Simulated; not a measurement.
# I2Na5PbNi, revPBE: a self-consistent calculation at fixed positions

Program: an electronic-structure code (development build), plane waves with its own PAW datasets. The cell is a crystal's, with a point defect. It was generated, and needn't be a real material.

## Input

Lengths are in Å, energies in eV and positions fractional. Keys for the starting density, mixing and convergence are left out.

```yaml
crystal:
  lattice:
    - [5.358516, -0.011302, 0.010854]
    - [-0.011302, 5.378741, 0.005431]
    - [0.019286, 0.00965, 9.570509]
  atoms:
    - { symbol: I, position: [0.004023, 0.988493, 0.210517] }
    - { symbol: I, position: [0.009182, 0.987785, 0.783687] }
    - { symbol: Na, position: [0.986671, 0.507457, 0.256484] }
    - { symbol: Na, position: [0.504245, 0.004622, 0.25211] }
    - { symbol: Na, position: [0.00071, 0.499459, 0.746366] }
    - { symbol: Na, position: [0.50756, 0.006659, 0.743027] }
    - { symbol: Pb, position: [0.505346, 0.495497, 0.507625] }
    - { symbol: Na, position: [0.004841, 0.001995, 0.498754] }
    - { symbol: Ni, position: [0.007552, 0.99954, 0.998195] }
kpoints:
  mp_grid: { grid: [4, 4, 2], shift: [0.0, 0.5, 0.0] }
magnetization:
  spin_polarized: false
scf:
  occupations: { method: fermi_dirac }
  lower_state_search: "off"
hamiltonian:
  pseudopotentials: { kind: paw }
  xc: revpbe
basis:
  ecutwfc: 420
```

## Result

- Free energy: -40239.1106 eV per cell, -4471.0123 eV per atom (its zero depends on the PAW datasets)
- Energy extrapolated to zero smearing: -40239.0701 eV per cell
- Valence electrons: 111
- k-points at the start of the run: 16
- Spin: not polarised

Electrons near each atom are the smooth valence density's integral over a sphere (radii in Å: I 1.40, Na 1.40, Pb 1.40, Ni 1.38). The spheres may overlap, only waves up to 11 Å⁻¹ are summed, and the values aren't ionic charges.

| Atom | Electrons |
|---|---|
| I 1 | 15.67 |
| I 2 | 15.64 |
| Na 3 | 8.38 |
| Na 4 | 8.37 |
| Na 5 | 8.38 |
| Na 6 | 8.38 |
| Pb 7 | 12.00 |
| Na 8 | 8.35 |
| Ni 9 | 18.65 |

Long-wave Fourier components of the smooth valence density, as its integral over the cell times exp(-iG·r), in electrons:

| h k l | d, Å | Re | Im |
|---|---|---|---|
| 0 0 1 | 9.570 | 1.88 | 0.90 |
| 0 1 0 | 5.379 | 41.2 | 1.52 |
| 1 0 0 | 5.358 | 41.1 | -0.60 |
| 0 0 2 | 4.785 | -20.5 | -1.60 |
| 0 1 1 | 4.693 | 25.6 | 0.61 |
| 0 1 -1 | 4.685 | 24.8 | 1.22 |
| 1 0 1 | 4.684 | 26.0 | -1.43 |
| 1 0 -1 | 4.667 | 24.1 | -0.93 |
| 1 -1 0 | 3.804 | 26.7 | -5.12 |
| 1 1 0 | 3.788 | 26.8 | 0.56 |
| 0 1 2 | 3.579 | -7.64 | -1.82 |
| 1 0 2 | 3.576 | -7.47 | 0.35 |
| 0 1 -2 | 3.571 | -7.53 | -1.49 |
| 1 0 -2 | 3.562 | -7.71 | -2.03 |

This state isn't known to be the ground state.
